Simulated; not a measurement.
# CdY, a composed functional: a self-consistent calculation at fixed positions

Program: an electronic-structure code (development build), plane waves with its own PAW datasets. The cell is a known structure type with other elements put in, at an estimated volume, with no exact symmetry. It was generated, and needn't be a real material.

## Input

Lengths are in Å, energies in eV and positions fractional. Keys for the starting density, mixing and convergence are left out.

```yaml
crystal:
  lattice:
    - [3.71669171, 0.0245563, -0.02184715]
    - [0.0245563, 3.73270169, -0.00118663]
    - [-0.02184715, -0.00118663, 3.72506008]
  atoms:
    - { symbol: Cd, position: [0.06633, 0.027193, 3.3e-05] }
    - { symbol: "Y", position: [0.471583, 0.526286, 0.480509] }
kpoints:
  mp_grid: { grid: [5, 5, 5], shift: [0.5, 0.5, 0.0] }
magnetization:
  spin_polarized: false
scf:
  occupations: { method: fermi_dirac }
  lower_state_search: "off"
hamiltonian:
  pseudopotentials: { kind: paw }
  xc: { exchange: { slater: 0.32, b88: 0.68 }, correlation: lda }
basis:
  ecutwfc: 420
```

## Result

- Free energy: -12115.9683 eV per cell, -6057.9842 eV per atom (its zero depends on the PAW datasets)
- Energy extrapolated to zero smearing: -12115.9358 eV per cell
- Valence electrons: 31
- k-points at the start of the run: 63
- Spin: not polarised

Electrons near each atom are the smooth valence density's integral over a sphere (radii in Å: Cd 1.40, Y 1.40). The spheres may overlap, only waves up to 11 Å⁻¹ are summed, and the values aren't ionic charges.

| Atom | Electrons |
|---|---|
| Cd 1 | 18.91 |
| Y 2 | 8.87 |

Long-wave Fourier components of the smooth valence density, as the integral over the cell of the density times exp(-iG·r), in electrons:

| h k l | d, Å | Re | Im |
|---|---|---|---|
| 0 1 0 | 3.732 | 8.69 | -1.54 |
| 0 0 1 | 3.725 | 8.88 | -0.81 |
| 1 0 0 | 3.716 | 7.62 | -7.39 |
| 1 1 0 | 2.651 | 14.7 | -6.74 |
| 1 0 -1 | 2.646 | 15.6 | -4.71 |
| 0 1 -1 | 2.637 | 16.3 | -3.33 |
| 0 1 1 | 2.636 | 16.5 | -2.27 |
| 1 -1 0 | 2.616 | 15.9 | -1.48 |
| 1 0 1 | 2.615 | 15.3 | -3.62 |
| 1 1 -1 | 2.169 | 4.99 | -5.20 |
| 1 1 1 | 2.151 | 4.96 | -5.97 |
| 1 -1 -1 | 2.149 | 6.39 | -3.15 |
| 1 -1 1 | 2.133 | 6.61 | -3.89 |
| 0 2 0 | 1.866 | 10.2 | -3.61 |

This state isn't known to be the ground state.
